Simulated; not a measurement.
# Br, PBE: a self-consistent calculation at fixed positions

Program: an electronic-structure code (development build), plane waves with its own PAW datasets. The system is an isolated atom, molecule or cluster in a periodic box.

## Input

Lengths are in Å, energies in eV and positions fractional. Keys for the starting density, mixing and convergence are left out.

```yaml
crystal:
  lattice:
    - [8.796431, 0.0, 0.0]
    - [0.0, 7.632326, 0.0]
    - [0.0, 0.0, 7.760822]
  atoms:
    - { symbol: Br, position: [0.281737, 0.760392, 0.529093] }
kpoints:
  mp_grid: { grid: [1, 1, 1], shift: [0.0, 0.0, 0.0] }
magnetization:
  spin_polarized: false
scf:
  occupations: { method: fermi_dirac }
  lower_state_search: "off"
hamiltonian:
  pseudopotentials: { kind: paw }
  xc: pbe
basis:
  ecutwfc: 420
```

## Result

- Free energy: -2781.8189 eV per cell, -2781.8189 eV per atom (its zero depends on the PAW datasets)
- Energy extrapolated to zero smearing: -2781.6837 eV per cell
- Valence electrons: 7
- k-points at the start of the run: 1
- Spin: not polarised

Electrons near each atom are the smooth valence density's integral over a sphere (radii in Å: Br 1.40). The spheres may overlap, only waves up to 11 Å⁻¹ are summed, and the values aren't ionic charges.

| Atom | Electrons |
|---|---|
| Br 1 | 5.71 |

Long-wave Fourier components of the smooth valence density, as its integral over the cell times exp(-iG·r), in electrons:

| h k l | d, Å | Re | Im |
|---|---|---|---|
| 1 0 0 | 8.796 | -1.24 | -6.15 |
| 0 0 1 | 7.761 | -5.98 | 1.10 |
| 0 1 0 | 7.632 | 0.40 | 6.03 |
| 1 0 1 | 5.820 | 2.03 | 5.06 |
| 1 0 -1 | 5.820 | 0.09 | 5.45 |
| 1 1 0 | 5.765 | 5.24 | -1.42 |
| 1 -1 0 | 5.765 | -5.38 | 0.73 |
| 0 1 1 | 5.442 | -1.29 | -5.10 |
| 0 1 -1 | 5.442 | 0.62 | -5.23 |
| 1 1 1 | 4.628 | -4.26 | 2.04 |
| 1 1 -1 | 4.628 | -4.71 | 0.39 |
| 1 -1 1 | 4.628 | 4.49 | -1.47 |
| 1 -1 -1 | 4.628 | 4.72 | 0.23 |
| 2 0 0 | 4.398 | -4.17 | 1.76 |

This state isn't known to be the ground state.
